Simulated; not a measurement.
# Os2In4, LDA with spin-orbit coupling: a self-consistent calculation at fixed positions

Program: an electronic-structure code (development build), plane waves with its own PAW datasets. The cell is a known structure type with other elements put in, at an estimated volume. It was generated, and needn't be a real material.

## Input

Lengths are in Å, energies in eV and positions fractional. Keys for the starting density, mixing and convergence are left out.

```yaml
crystal:
  lattice:
    - [5.703007, 0.0, 0.0]
    - [0.0, 6.5234431, 0.0]
    - [0.0, 0.0, 3.17498799]
  atoms:
    - { symbol: Os, position: [0.0, 0.0, 0.0], spin: 2, spin_axis: [0.0, 0.0, 1.0] }
    - { symbol: Os, position: [0.5, 0.5, 0.5], spin: 2, spin_axis: [0.0, 0.0, 1.0] }
    - { symbol: In, position: [0.1701, 0.3671, 0.0] }
    - { symbol: In, position: [0.8299, 0.6329, 0.0] }
    - { symbol: In, position: [0.6701, 0.1329, 0.5] }
    - { symbol: In, position: [0.3299, 0.8671, 0.5] }
kpoints:
  mp_grid: { grid: [3, 3, 6], shift: [0.0, 0.5, 0.5] }
magnetization:
  noncollinear: true
  spin_orbit: true
scf:
  occupations: { method: fermi_dirac }
hamiltonian:
  pseudopotentials: { kind: paw_fr }
  xc: lda
basis:
  ecutwfc: 420
```

## Result

- Free energy: -44124.2668 eV per cell, -7354.0445 eV per atom (its zero depends on the PAW datasets)
- Energy extrapolated to zero smearing: -44124.1719 eV per cell
- Valence electrons: 84
- k-points at the start of the run: 12
- Spin: spinor wavefunctions, with every site's spin moment under 0.01 μB

Electrons near each atom are the smooth valence density's integral over a sphere (radii in Å: Os 1.40, In 1.40). The spheres may overlap, only waves up to 11 Å⁻¹ are summed, and the values aren't ionic charges.

| Atom | Electrons |
|---|---|
| Os 1 | 15.03 |
| Os 2 | 15.03 |
| In 3 | 11.81 |
| In 4 | 11.81 |
| In 5 | 11.81 |
| In 6 | 11.81 |

Long-wave Fourier components of the smooth valence density, as its integral over the cell times exp(-iG·r), in electrons:

| h k l | d, Å | Re | Im |
|---|---|---|---|
| 1 1 0 | 4.294 | 11.6 | 0.00 |
| 1 -1 0 | 4.294 | 11.6 | 0.00 |
| 0 2 0 | 3.262 | 16.5 | 0.00 |
| 0 1 1 | 2.855 | -2.07 | 0.00 |
| 0 1 -1 | 2.855 | -2.07 | 0.00 |
| 2 0 0 | 2.852 | 1.77 | 0.00 |
| 1 2 0 | 2.831 | 24.9 | 0.00 |
| 1 -2 0 | 2.831 | -24.9 | 0.00 |
| 1 0 1 | 2.774 | 30.3 | 0.00 |
| 1 0 -1 | 2.774 | 30.3 | 0.00 |
| 2 1 0 | 2.613 | -16.5 | 0.00 |
| 2 -1 0 | 2.613 | 16.5 | 0.00 |
| 1 1 1 | 2.553 | -16.7 | 0.00 |
| 1 1 -1 | 2.553 | -16.7 | 0.00 |

This state isn't known to be the ground state.
